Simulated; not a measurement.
# F14TaKBaB2, PBE: a self-consistent calculation at fixed positions

Program: an electronic-structure code (development build), plane waves with its own PAW datasets. The cell is a stack of two films. It was generated, and needn't be a real material.

## Input

Lengths are in Å, energies in eV and positions fractional. Keys for the starting density, mixing and convergence are left out.

```yaml
crystal:
  lattice:
    - [5.52646, 0.014123, -0.004714]
    - [-2.748566, 5.762573, 0.014903]
    - [-0.008203, 0.021025, 9.70238]
  atoms:
    - { symbol: F, position: [0.167925, 0.396838, 0.297748] }
    - { symbol: F, position: [0.024038, 0.545597, 0.077569] }
    - { symbol: F, position: [0.604784, 0.124743, 0.075901] }
    - { symbol: F, position: [0.751603, 0.980951, 0.290557] }
    - { symbol: F, position: [0.749912, 0.40471, 0.2938] }
    - { symbol: F, position: [0.02816, 0.119391, 0.071856] }
    - { symbol: Ta, position: [0.897136, 0.263317, 0.181806] }
    - { symbol: K, position: [0.555716, 0.593116, 0.442165] }
    - { symbol: Ba, position: [0.589483, 0.174454, 0.810435] }
    - { symbol: F, position: [0.199175, 0.394782, 0.845822] }
    - { symbol: F, position: [0.980136, 0.944581, 0.777634] }
    - { symbol: F, position: [0.374368, 0.754602, 0.878659] }
    - { symbol: F, position: [0.808967, 0.59406, 0.744704] }
    - { symbol: F, position: [0.897873, 0.249311, 0.577584] }
    - { symbol: F, position: [0.677993, 0.808548, 0.602528] }
    - { symbol: F, position: [0.132586, 0.80217, 0.596877] }
    - { symbol: F, position: [0.362909, 0.257245, 0.574191] }
    - { symbol: B, position: [0.28707, 0.563927, 0.943744] }
    - { symbol: B, position: [0.895258, 0.781891, 0.68161] }
kpoints:
  mp_grid: { grid: [4, 3, 2], shift: [0.5, 0.0, 0.5] }
magnetization:
  spin_polarized: false
scf:
  occupations: { method: fermi_dirac }
  lower_state_search: "off"
hamiltonian:
  pseudopotentials: { kind: paw }
  xc: pbe
basis:
  ecutwfc: 420
```

## Result

- Free energy: -29057.4351 eV per cell, -1529.3387 eV per atom (its zero depends on the PAW datasets)
- Energy extrapolated to zero smearing: -29057.3086 eV per cell
- Valence electrons: 136
- k-points at the start of the run: 12
- Spin: not polarised

Electrons near each atom are the smooth valence density's integral over a sphere (radii in Å: F 0.96, Ta 1.40, K 1.40, Ba 1.40, B 1.15). The spheres may overlap, only waves up to 11 Å⁻¹ are summed, and the values aren't ionic charges.

| Atom | Electrons |
|---|---|
| F 1 | 6.83 |
| F 2 | 6.74 |
| F 3 | 6.85 |
| F 4 | 6.72 |
| F 5 | 6.81 |
| F 6 | 6.85 |
| Ta 7 | 13.35 |
| K 8 | 8.16 |
| Ba 9 | 7.33 |
| F 10 | 6.80 |
| F 11 | 6.91 |
| F 12 | 6.90 |
| F 13 | 6.99 |
| F 14 | 6.50 |
| F 15 | 6.83 |
| F 16 | 6.75 |
| F 17 | 6.56 |
| B 18 | 4.98 |
| B 19 | 6.67 |

Long-wave Fourier components of the smooth valence density, as its integral over the cell times exp(-iG·r), in electrons:

| h k l | d, Å | Re | Im |
|---|---|---|---|
| 0 0 1 | 9.702 | 0.36 | 6.88 |
| 0 1 0 | 5.769 | -6.17 | -16.0 |
| 1 0 0 | 4.994 | 16.3 | 16.1 |
| 1 -1 0 | 4.974 | -5.27 | 18.3 |
| 0 1 1 | 4.968 | -17.8 | -2.90 |
| 0 1 -1 | 4.949 | 25.4 | -16.4 |
| 0 0 2 | 4.851 | -13.1 | -12.7 |
| 1 0 1 | 4.441 | 19.8 | -12.8 |
| 1 0 -1 | 4.440 | -2.69 | -1.72 |
| 1 -1 -1 | 4.433 | -36.9 | -4.04 |
| 1 -1 1 | 4.420 | -3.08 | 20.4 |
| 0 1 2 | 3.721 | -7.01 | -8.41 |
| 0 1 -2 | 3.705 | 9.73 | 16.7 |
| 1 0 2 | 3.480 | -2.04 | -32.8 |

This state isn't known to be the ground state.
